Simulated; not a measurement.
# Cs2GaF6, a composed functional: a self-consistent calculation at fixed positions

Program: an electronic-structure code (development build), plane waves with its own PAW datasets. The cell is a known structure type with other elements put in, at an estimated volume. It was generated, and needn't be a real material.

## Input

Lengths are in Å, energies in eV and positions fractional. Keys for the starting density, mixing and convergence are left out.

```yaml
crystal:
  lattice:
    - [0.0, 4.250948, 4.250948]
    - [4.250948, 0.0, 4.250948]
    - [4.250948, 4.250948, 0.0]
  atoms:
    - { symbol: Cs, position: [0.25, 0.25, 0.25] }
    - { symbol: Cs, position: [0.75, 0.75, 0.75] }
    - { symbol: Ga, position: [0.0, 0.0, 0.0] }
    - { symbol: F, position: [0.7934, 0.2066, 0.2066] }
    - { symbol: F, position: [0.2066, 0.7934, 0.2066] }
    - { symbol: F, position: [0.2066, 0.7934, 0.7934] }
    - { symbol: F, position: [0.7934, 0.2066, 0.7934] }
    - { symbol: F, position: [0.2066, 0.2066, 0.7934] }
    - { symbol: F, position: [0.7934, 0.7934, 0.2066] }
kpoints:
  mp_grid: { grid: [2, 2, 2], shift: [0, 0, 0] }
magnetization:
  spin_polarized: false
scf:
  occupations: { method: methfessel_paxton, width: 0.2083 }
hamiltonian:
  pseudopotentials: { kind: paw }
  xc: { exchange: pbesol, correlation: pbesol, exx: { coeff: 0.164 } }
basis:
  ecutwfc: 420
```

## Result

The hybrid ran on the mesh above. Its free energy and density were then corrected to a 4×4×4 mesh, by adding the change that a PBEsol run showed between the two meshes.

- Free energy: -19773.6968 eV per cell, -2197.0774 eV per atom (its zero depends on the PAW datasets)
- Valence electrons: 73
- k-points at the start of the run: 3
- Spin: not polarised

Electrons near each atom are the smooth valence density's integral over a sphere (radii in Å: Cs 1.40, Ga 1.40, F 0.96). The spheres may overlap, only waves up to 11 Å⁻¹ are summed, and the values aren't ionic charges.

| Atom | Electrons |
|---|---|
| Cs 1 | 6.72 |
| Cs 2 | 6.72 |
| Ga 3 | 15.53 |
| F 4 | 6.74 |
| F 5 | 6.74 |
| F 6 | 6.74 |
| F 7 | 6.74 |
| F 8 | 6.74 |
| F 9 | 6.74 |

Long-wave Fourier components of the smooth valence density, as its integral over the cell times exp(-iG·r), in electrons:

| h k l | d, Å | Re | Im |
|---|---|---|---|
| 0 0 1 | 4.909 | 21.2 | 0.00 |
| 0 1 0 | 4.909 | 21.2 | 0.00 |
| 1 0 0 | 4.909 | 21.2 | 0.00 |
| 1 1 1 | 4.909 | 21.2 | 0.00 |
| 0 1 1 | 4.251 | 14.7 | 0.00 |
| 1 0 1 | 4.251 | 14.7 | 0.00 |
| 1 1 0 | 4.251 | 14.7 | 0.00 |
| 0 1 -1 | 3.006 | 7.20 | 0.00 |
| 1 0 -1 | 3.006 | 7.20 | 0.00 |
| 1 1 2 | 3.006 | 7.20 | 0.00 |
| 1 2 1 | 3.006 | 7.20 | 0.00 |
| 1 -1 0 | 3.006 | 7.20 | 0.00 |
| 2 1 1 | 3.006 | 7.20 | 0.00 |
| 0 1 2 | 2.563 | 6.35 | 0.00 |

This state isn't known to be the ground state.
